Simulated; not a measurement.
# S2OsTi2, a composed functional: a self-consistent calculation at fixed positions

Program: an electronic-structure code (development build), plane waves with its own PAW datasets. The cell is a known structure type with other elements put in, at an estimated volume. It was generated, and needn't be a real material.

## Input

Lengths are in Å, energies in eV and positions fractional. Keys for the starting density, mixing and convergence are left out.

```yaml
crystal:
  lattice:
    - [0.0, 3.53547345, 0.0]
    - [3.53547345, 0.0, 0.0]
    - [1.76773673, 1.76773673, -5.98214133]
  atoms:
    - { symbol: S, position: [0.36, 0.36, 0.28] }
    - { symbol: S, position: [0.64, 0.64, 0.72] }
    - { symbol: Os, position: [0.0, 0.0, 0.0] }
    - { symbol: Ti, position: [0.75, 0.25, 0.5] }
    - { symbol: Ti, position: [0.25, 0.75, 0.5] }
kpoints:
  mp_grid: { grid: [4, 4, 2], shift: [0, 0, 0] }
magnetization:
  spin_polarized: false
scf:
  occupations: { method: fermi_dirac }
hamiltonian:
  pseudopotentials: { kind: paw }
  xc: { preset: r2scan0, exx: 0.058 }
basis:
  ecutwfc: 500
```

## Result

The hybrid ran on the mesh above. Its free energy and density were then corrected to a 5×5×3 mesh, by adding the change that an r2SCAN run showed between the two meshes.

- Free energy: -18212.6334 eV per cell, -3642.5267 eV per atom (its zero depends on the PAW datasets)
- Valence electrons: 52
- k-points at the start of the run: 14
- Spin: not polarised

Electrons near each atom are the smooth valence density's integral over a sphere (radii in Å: S 1.32, Os 1.40, Ti 1.40). The spheres may overlap, only waves up to 11 Å⁻¹ are summed, and the values aren't ionic charges.

| Atom | Electrons |
|---|---|
| S 1 | 5.97 |
| S 2 | 5.97 |
| Os 3 | 14.34 |
| Ti 4 | 12.19 |
| Ti 5 | 12.19 |

Long-wave Fourier components of the smooth valence density, as its integral over the cell times exp(-iG·r), in electrons:

| h k l | d, Å | Re | Im |
|---|---|---|---|
| 0 0 1 | 5.982 | -8.94 | 0.00 |
| 0 1 0 | 3.390 | 6.22 | 0.00 |
| 0 1 1 | 3.390 | 6.22 | 0.00 |
| 1 0 0 | 3.390 | 6.22 | 0.00 |
| 1 0 1 | 3.390 | 6.22 | 0.00 |
| 0 0 2 | 2.991 | 19.2 | 0.00 |
| 0 1 2 | 2.646 | 11.6 | 0.00 |
| 0 1 -1 | 2.646 | 11.6 | 0.00 |
| 1 0 2 | 2.646 | 11.6 | 0.00 |
| 1 0 -1 | 2.646 | 11.6 | 0.00 |
| 1 1 1 | 2.500 | -1.44 | 0.00 |
| 1 -1 0 | 2.500 | -1.44 | 0.00 |
| 1 1 0 | 2.307 | 17.4 | 0.00 |
| 1 -1 1 | 2.307 | 17.4 | 0.00 |

This state isn't known to be the ground state.
